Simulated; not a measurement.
# Ni6MnO8, r2SCAN: a self-consistent calculation at fixed positions

Program: an electronic-structure code (development build), plane waves with its own PAW datasets. The cell matches entry 9013975 of the Crystallography Open Database, at 0.985 times its volume per atom.

## Input

Lengths are in Å, energies in eV and positions fractional. Keys for the starting density, mixing and convergence are left out.

```yaml
crystal:
  lattice:
    - [0.0, 4.139089, 4.139089]
    - [4.139089, 0.0, 4.139089]
    - [4.139089, 4.139089, 0.0]
  atoms:
    - { symbol: Ni, position: [0.5, 0.0, 0.0] }
    - { symbol: Ni, position: [0.5, 0.0, 0.5] }
    - { symbol: Ni, position: [0.0, 0.5, 0.5] }
    - { symbol: Ni, position: [0.0, 0.5, 0.0] }
    - { symbol: Ni, position: [0.5, 0.5, 0.0] }
    - { symbol: Ni, position: [0.0, 0.0, 0.5] }
    - { symbol: Mn, position: [0.0, 0.0, 0.0] }
    - { symbol: O, position: [0.25, 0.25, 0.25] }
    - { symbol: O, position: [0.75, 0.75, 0.75] }
    - { symbol: O, position: [0.769, 0.231, 0.231] }
    - { symbol: O, position: [0.231, 0.769, 0.231] }
    - { symbol: O, position: [0.231, 0.769, 0.769] }
    - { symbol: O, position: [0.769, 0.231, 0.769] }
    - { symbol: O, position: [0.231, 0.231, 0.769] }
    - { symbol: O, position: [0.769, 0.769, 0.231] }
kpoints:
  mp_grid: { grid: [4, 4, 4], shift: [0.0, 0.0, 0.0] }
magnetization:
  spin_polarized: false
scf:
  occupations: { method: fermi_dirac }
  lower_state_search: "off"
hamiltonian:
  pseudopotentials: { kind: paw }
  xc: r2scan
basis:
  ecutwfc: 500
```

## Result

- Free energy: -43515.9392 eV per cell, -2901.0626 eV per atom (its zero depends on the PAW datasets)
- Energy extrapolated to zero smearing: -43515.6590 eV per cell
- Valence electrons: 171
- k-points at the start of the run: 8
- Spin: not polarised

Electrons near each atom are the smooth valence density's integral over a sphere (radii in Å: Ni 1.38, Mn 1.40, O 0.95). The spheres may overlap, only waves up to 11 Å⁻¹ are summed, and the values aren't ionic charges.

| Atom | Electrons |
|---|---|
| Ni 1 | 17.78 |
| Ni 2 | 17.78 |
| Ni 3 | 17.78 |
| Ni 4 | 17.78 |
| Ni 5 | 17.78 |
| Ni 6 | 17.78 |
| Mn 7 | 16.08 |
| O 8 | 5.69 |
| O 9 | 5.69 |
| O 10 | 5.70 |
| O 11 | 5.70 |
| O 12 | 5.70 |
| O 13 | 5.70 |
| O 14 | 5.70 |
| O 15 | 5.70 |

Long-wave Fourier components of the smooth valence density, as its integral over the cell times exp(-iG·r), in electrons:

| h k l | d, Å | Re | Im |
|---|---|---|---|
| 0 0 1 | 4.779 | 16.4 | 0.00 |
| 0 1 0 | 4.779 | 16.4 | 0.00 |
| 1 0 0 | 4.779 | 16.4 | 0.00 |
| 1 1 1 | 4.779 | 16.4 | 0.00 |
| 0 1 1 | 4.139 | -18.0 | 0.00 |
| 1 0 1 | 4.139 | -18.0 | 0.00 |
| 1 1 0 | 4.139 | -18.0 | 0.00 |
| 0 1 -1 | 2.927 | -16.1 | 0.00 |
| 1 0 -1 | 2.927 | -16.1 | 0.00 |
| 1 1 2 | 2.927 | -16.1 | 0.00 |
| 1 2 1 | 2.927 | -16.1 | 0.00 |
| 1 -1 0 | 2.927 | -16.1 | 0.00 |
| 2 1 1 | 2.927 | -16.1 | 0.00 |
| 0 1 2 | 2.496 | 8.24 | 0.00 |

This state isn't known to be the ground state.
